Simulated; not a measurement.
# NS2Cl6Sb, PBE: a self-consistent calculation at fixed positions

Program: an electronic-structure code (development build), plane waves with its own PAW datasets. The cell is a slab in vacuum. It was generated, and needn't be a real material.

## Input

Lengths are in Å, energies in eV and positions fractional. Keys for the starting density, mixing and convergence are left out.

```yaml
crystal:
  lattice:
    - [18.043129, 0.0, 0.0]
    - [0.696033, 7.053935, 0.0]
    - [0.0, 0.0, 18.96681921]
  atoms:
    - { symbol: "N", position: [0.964125, 0.523469, 0.44815105] }
    - { symbol: S, position: [0.944297, 0.652304, 0.50958712] }
    - { symbol: S, position: [0.632718, 0.587675, 0.49628423] }
    - { symbol: Cl, position: [0.123503, 0.069697, 0.4875796] }
    - { symbol: Cl, position: [0.442156, 0.149624, 0.52425453] }
    - { symbol: Sb, position: [0.779863, 0.087672, 0.51565577] }
    - { symbol: Cl, position: [0.906839, 0.122328, 0.54309513] }
    - { symbol: Cl, position: [0.154495, 0.611375, 0.46632918] }
    - { symbol: Cl, position: [0.410052, 0.611842, 0.55184895] }
    - { symbol: Cl, position: [0.658723, 0.102284, 0.48341603] }
kpoints:
  mp_grid: { grid: [1, 3, 1], shift: [0.5, 0.0, 0.0] }
magnetization:
  spin_polarized: false
scf:
  occupations: { method: fermi_dirac }
  lower_state_search: "off"
hamiltonian:
  pseudopotentials: { kind: paw }
  xc: pbe
efield:
  axis: 3
  dipole_correction: true
  amplitude: -0.137
basis:
  ecutwfc: 420
```

## Result

- Free energy: -15139.1816 eV per cell, -1513.9182 eV per atom (its zero depends on the PAW datasets)
- Energy extrapolated to zero smearing: -15138.6542 eV per cell
- Valence electrons: 74
- k-points at the start of the run: 2
- Spin: not polarised

Electrons near each atom are the smooth valence density's integral over a sphere (radii in Å: N 1.02, S 1.32, Cl 1.28, Sb 1.40). The spheres may overlap, only waves up to 11 Å⁻¹ are summed, and the values aren't ionic charges.

| Atom | Electrons |
|---|---|
| N 1 | 4.75 |
| S 2 | 5.76 |
| S 3 | 4.73 |
| Cl 4 | 5.88 |
| Cl 5 | 5.86 |
| Sb 6 | 12.96 |
| Cl 7 | 6.17 |
| Cl 8 | 5.87 |
| Cl 9 | 5.85 |
| Cl 10 | 6.17 |

Long-wave Fourier components of the smooth valence density, as its integral over the cell times exp(-iG·r), in electrons:

| h k l | d, Å | Re | Im |
|---|---|---|---|
| 0 0 1 | 18.967 | -71.4 | 2.48 |
| 1 0 0 | 17.956 | 7.39 | 14.3 |
| 1 0 1 | 13.040 | -8.59 | -17.1 |
| 1 0 -1 | 13.040 | -5.65 | -11.1 |
| 0 0 2 | 9.483 | 64.0 | -4.48 |
| 2 0 0 | 8.978 | 0.41 | 2.63 |
| 1 0 2 | 8.386 | 9.16 | 19.1 |
| 1 0 -2 | 8.386 | 3.51 | 8.22 |
| 2 0 1 | 8.115 | -6.54 | -1.44 |
| 2 0 -1 | 8.115 | 6.62 | -2.77 |
| 0 1 0 | 7.054 | 8.51 | -7.13 |
| 1 1 0 | 6.796 | 11.3 | 14.6 |
| 0 1 1 | 6.612 | -7.11 | 9.88 |
| 0 1 -1 | 6.612 | -10.3 | 4.35 |

This state isn't known to be the ground state.
